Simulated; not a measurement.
# NaBr, a composed functional: a self-consistent calculation at fixed positions

Program: an electronic-structure code (development build), plane waves with its own PAW datasets. The cell matches entry 9007466 of the Crystallography Open Database, at 1.029 times its volume per atom.

## Input

Lengths are in Å, energies in eV and positions fractional. Keys for the starting density, mixing and convergence are left out.

```yaml
crystal:
  lattice:
    - [0.0, 3.027652, 3.027652]
    - [3.027652, 0.0, 3.027652]
    - [3.027652, 3.027652, 0.0]
  atoms:
    - { symbol: Na, position: [0.0, 0.0, 0.0] }
    - { symbol: Br, position: [0.5, 0.5, 0.5] }
kpoints:
  mp_grid: { grid: [5, 5, 5], shift: [0.0, 0.0, 0.0] }
magnetization:
  spin_polarized: false
scf:
  occupations: { method: methfessel_paxton, width: 0.0757 }
  lower_state_search: "off"
hamiltonian:
  pseudopotentials: { kind: paw }
  xc: { exchange: rpbe, correlation: pbe }
basis:
  ecutwfc: 420
```

## Result

- Free energy: -4281.7422 eV per cell, -2140.8711 eV per atom (its zero depends on the PAW datasets)
- Energy extrapolated to zero smearing: -4281.7422 eV per cell
- Valence electrons: 16
- k-points at the start of the run: 10
- Spin: not polarised

Electrons near each atom are the smooth valence density's integral over a sphere (radii in Å: Na 1.40, Br 1.40). The spheres may overlap, only waves up to 11 Å⁻¹ are summed, and the values aren't ionic charges.

| Atom | Electrons |
|---|---|
| Na 1 | 8.19 |
| Br 2 | 6.14 |

Long-wave Fourier components of the smooth valence density, as its integral over the cell times exp(-iG·r), in electrons:

| h k l | d, Å | Re | Im |
|---|---|---|---|
| 0 0 1 | 3.496 | 3.29 | 0.00 |
| 0 1 0 | 3.496 | 3.29 | 0.00 |
| 1 0 0 | 3.496 | 3.29 | 0.00 |
| 1 1 1 | 3.496 | 3.29 | 0.00 |
| 0 1 1 | 3.028 | 9.62 | 0.00 |
| 1 0 1 | 3.028 | 9.62 | 0.00 |
| 1 1 0 | 3.028 | 9.62 | 0.00 |
| 0 1 -1 | 2.141 | 6.65 | 0.00 |
| 1 0 -1 | 2.141 | 6.65 | 0.00 |
| 1 1 2 | 2.141 | 6.65 | 0.00 |
| 1 2 1 | 2.141 | 6.65 | 0.00 |
| 1 -1 0 | 2.141 | 6.65 | 0.00 |
| 2 1 1 | 2.141 | 6.65 | 0.00 |
| 0 1 2 | 1.826 | 4.60 | 0.00 |

This state isn't known to be the ground state.
